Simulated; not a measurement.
# Si4S4Hf4, a composed functional: a self-consistent calculation at fixed positions

Program: an electronic-structure code (development build), plane waves with its own PAW datasets. The cell is strained, with displaced atoms. It was generated, and needn't be a real material.

## Input

Lengths are in Å, energies in eV and positions fractional. Keys for the starting density, mixing and convergence are left out.

```yaml
crystal:
  lattice:
    - [7.26735, 0.079519, -0.077301]
    - [0.03976, 3.54012, 0.079358]
    - [-0.087842, 0.18036, 7.966052]
  atoms:
    - { symbol: Si, position: [0.004183, 0.999717, 0.003081] }
    - { symbol: Si, position: [0.50057, 0.990364, 0.990366] }
    - { symbol: Si, position: [0.257396, 0.50413, 0.997947] }
    - { symbol: Si, position: [0.765804, 0.517866, 0.991294] }
    - { symbol: S, position: [0.006433, 0.479765, 0.605578] }
    - { symbol: S, position: [0.492563, 0.484493, 0.612339] }
    - { symbol: S, position: [0.253475, 0.986789, 0.380059] }
    - { symbol: S, position: [0.759903, 0.002764, 0.385388] }
    - { symbol: Hf, position: [0.001549, 0.477879, 0.269048] }
    - { symbol: Hf, position: [0.500413, 0.50286, 0.260204] }
    - { symbol: Hf, position: [0.248468, 0.001071, 0.736622] }
    - { symbol: Hf, position: [0.753517, 0.986514, 0.738729] }
kpoints:
  mp_grid: { grid: [3, 5, 3], shift: [0.0, 0.0, 0.0] }
magnetization:
  spin_polarized: false
scf:
  occupations: { method: fermi_dirac }
  lower_state_search: "off"
hamiltonian:
  pseudopotentials: { kind: paw }
  xc: { exchange: r2scan, correlation: pbe }
basis:
  ecutwfc: 500
```

## Result

- Free energy: -69118.7610 eV per cell, -5759.8967 eV per atom (its zero depends on the PAW datasets)
- Energy extrapolated to zero smearing: -69118.7183 eV per cell
- Valence electrons: 144
- k-points at the start of the run: 23
- Spin: not polarised

Electrons near each atom are the smooth valence density's integral over a sphere (radii in Å: Si 1.40, S 1.32, Hf 1.40). The spheres may overlap, only waves up to 11 Å⁻¹ are summed, and the values aren't ionic charges.

| Atom | Electrons |
|---|---|
| Si 1 | 3.70 |
| Si 2 | 3.68 |
| Si 3 | 3.70 |
| Si 4 | 3.71 |
| S 5 | 5.52 |
| S 6 | 5.48 |
| S 7 | 5.51 |
| S 8 | 5.50 |
| Hf 9 | 23.97 |
| Hf 10 | 23.90 |
| Hf 11 | 23.98 |
| Hf 12 | 23.95 |

Long-wave Fourier components of the smooth valence density, as the integral over the cell of the density times exp(-iG·r), in electrons:

| h k l | d, Å | Re | Im |
|---|---|---|---|
| 0 0 1 | 7.958 | -10.9 | 0.03 |
| 1 0 0 | 7.265 | 1.14 | -0.73 |
| 1 0 -1 | 5.426 | -1.27 | 0.13 |
| 1 0 1 | 5.306 | -1.56 | 0.80 |
| 0 0 2 | 3.979 | -69.6 | 1.69 |
| 2 0 0 | 3.632 | 0.03 | 1.06 |
| 0 1 0 | 3.537 | 0.18 | -1.01 |
| 1 0 -2 | 3.523 | 1.03 | -1.78 |
| 1 0 2 | 3.458 | -0.71 | 2.14 |
| 2 0 -1 | 3.333 | -0.12 | 65.7 |
| 0 1 1 | 3.288 | -2.35 | 65.9 |
| 2 0 1 | 3.277 | -1.32 | -65.2 |
| 1 1 0 | 3.209 | -0.74 | -2.68 |
| 0 1 -1 | 3.179 | 3.72 | -63.0 |

This state isn't known to be the ground state.
